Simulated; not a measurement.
# B2Rh6Dy2, r2SCAN: a self-consistent calculation at fixed positions

Program: an electronic-structure code (development build), plane waves with its own PAW datasets. The cell is strained, with displaced atoms. It was generated, and needn't be a real material.

## Input

Lengths are in Å, energies in eV and positions fractional. Keys for the starting density, mixing and convergence are left out.

```yaml
crystal:
  lattice:
    - [4.111042, -0.0193, -4.114505]
    - [-0.01441, 4.12969, 0.00489]
    - [4.216591, -0.00952, 4.220054]
  atoms:
    - { symbol: B, position: [0.000983, 0.504025, 0.494235] }
    - { symbol: B, position: [0.504324, 0.507736, 0.003889] }
    - { symbol: Rh, position: [0.243711, 0.471875, 0.756071], spin: 1.0 }
    - { symbol: Rh, position: [0.761184, 0.517601, 0.260167], spin: 1.0 }
    - { symbol: Rh, position: [0.997417, 0.003048, 0.511417], spin: 1.0 }
    - { symbol: Rh, position: [0.495145, 0.012177, 0.017021], spin: 1.0 }
    - { symbol: Rh, position: [0.261083, 0.509434, 0.250294], spin: 1.0 }
    - { symbol: Rh, position: [0.763626, 0.46105, 0.738584], spin: 1.0 }
    - { symbol: Dy, position: [0.992978, 0.997848, 0.982638], spin: 5.0 }
    - { symbol: Dy, position: [0.49156, 0.976833, 0.484301], spin: 5.0 }
kpoints:
  mp_grid: { grid: [3, 4, 3], shift: [0.0, 0.5, 0.0] }
magnetization:
  spin_polarized: true
scf:
  occupations: { method: methfessel_paxton, width: 0.0254 }
hamiltonian:
  pseudopotentials: { kind: paw }
  xc: r2scan
basis:
  ecutwfc: 500
```

## Result

- Free energy: -60048.4158 eV per cell, -6004.8416 eV per atom (its zero depends on the PAW datasets)
- Energy extrapolated to zero smearing: -60048.4159 eV per cell
- Valence electrons: 148
- k-points at the start of the run: 18
- Spin: collinear
- Total spin moment of the cell: about 10.1 μB

Electrons near each atom are the smooth valence density's integral over a sphere (radii in Å: B 1.15, Rh 1.40, Dy 1.40). The spheres may overlap, only waves up to 11 Å⁻¹ are summed, and the values aren't ionic charges. The spin moments are the program's own, from other spheres that don't overlap.

| Atom | Electrons | Spin moment, μB |
|---|---|---|
| B 1 | 3.64 | 0.00 |
| B 2 | 3.39 | 0.00 |
| Rh 3 | 16.53 | 0.00 |
| Rh 4 | 16.60 | 0.01 |
| Rh 5 | 16.62 | -0.01 |
| Rh 6 | 16.58 | 0.00 |
| Rh 7 | 16.59 | 0.00 |
| Rh 8 | 16.57 | 0.00 |
| Dy 9 | 17.91 | 4.97 |
| Dy 10 | 17.91 | 4.97 |

Long-wave Fourier components of the smooth valence density, as its integral over the cell times exp(-iG·r), in electrons:

| h k l | d, Å | Re | Im |
|---|---|---|---|
| 0 0 1 | 5.966 | -1.56 | -0.51 |
| 1 0 0 | 5.816 | 1.89 | -0.36 |
| 1 0 -1 | 4.166 | -0.04 | -8.54 |
| 1 0 1 | 4.163 | -0.38 | 5.81 |
| 0 1 0 | 4.130 | 0.55 | -2.00 |
| 0 1 -1 | 3.401 | -5.85 | -2.68 |
| 0 1 1 | 3.390 | 8.29 | -2.08 |
| 1 -1 0 | 3.378 | -1.52 | 1.36 |
| 1 1 0 | 3.357 | -1.02 | -1.49 |
| 0 0 2 | 2.983 | 5.50 | 2.10 |
| 1 -1 1 | 2.942 | 5.81 | 1.54 |
| 1 -1 -1 | 2.937 | 6.88 | -2.35 |
| 1 1 -1 | 2.929 | 5.80 | 0.92 |
| 1 1 1 | 2.921 | 5.67 | 9.64 |

This state isn't known to be the ground state. An open f shell has many self-consistent states, and a run often ends in a higher one.
